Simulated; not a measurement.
# OBi, r2SCAN: a self-consistent calculation at fixed positions

Program: an electronic-structure code (development build), plane waves with its own PAW datasets. The cell is a known structure type with other elements put in, then strained and with its atoms displaced. It was generated, and needn't be a real material.

## Input

Lengths are in Å, energies in eV and positions fractional. Keys for the starting density, mixing and convergence are left out.

```yaml
crystal:
  lattice:
    - [0.094053, 2.80247, 2.907925]
    - [2.809489, 0.081926, 2.920051]
    - [2.798397, 2.803505, 0.093018]
  atoms:
    - { symbol: O, position: [0.004793, 0.99831, 0.000831] }
    - { symbol: Bi, position: [0.489465, 0.48959, 0.523417] }
kpoints:
  mp_grid: { grid: [6, 6, 6], shift: [0.0, 0.0, 0.5] }
magnetization:
  spin_polarized: false
scf:
  occupations: { method: fermi_dirac, width: 0.0828 }
  lower_state_search: "off"
hamiltonian:
  pseudopotentials: { kind: paw }
  xc: r2scan
basis:
  ecutwfc: 500
```

## Result

- Free energy: -12977.5924 eV per cell, -6488.7962 eV per atom (its zero depends on the PAW datasets)
- Energy extrapolated to zero smearing: -12977.5820 eV per cell
- Valence electrons: 21
- k-points at the start of the run: 108
- Spin: not polarised

Electrons near each atom are the smooth valence density's integral over a sphere (radii in Å: O 0.95, Bi 1.40). The spheres may overlap, only waves up to 11 Å⁻¹ are summed, and the values aren't ionic charges.

| Atom | Electrons |
|---|---|
| O 1 | 5.42 |
| Bi 2 | 12.45 |

Long-wave Fourier components of the smooth valence density, as its integral over the cell times exp(-iG·r), in electrons:

| h k l | d, Å | Re | Im |
|---|---|---|---|
| 1 1 1 | 3.330 | -3.89 | 0.02 |
| 0 1 0 | 3.201 | -3.64 | -0.49 |
| 0 0 1 | 3.188 | -3.55 | 1.18 |
| 1 0 0 | 3.183 | -3.61 | -0.68 |
| 1 1 0 | 2.865 | 11.7 | 0.89 |
| 1 0 1 | 2.760 | 11.3 | -0.72 |
| 0 1 1 | 2.755 | 11.3 | -0.55 |
| 1 2 1 | 2.023 | 7.52 | 0.18 |
| 2 1 1 | 2.016 | 7.47 | 0.07 |
| 1 1 2 | 1.979 | 7.19 | -0.79 |
| 0 1 -1 | 1.961 | 7.02 | 0.94 |
| 1 0 -1 | 1.950 | 6.94 | 0.82 |
| 1 -1 0 | 1.922 | 6.86 | -0.11 |
| 2 2 1 | 1.752 | -1.05 | -0.49 |

This state isn't known to be the ground state.
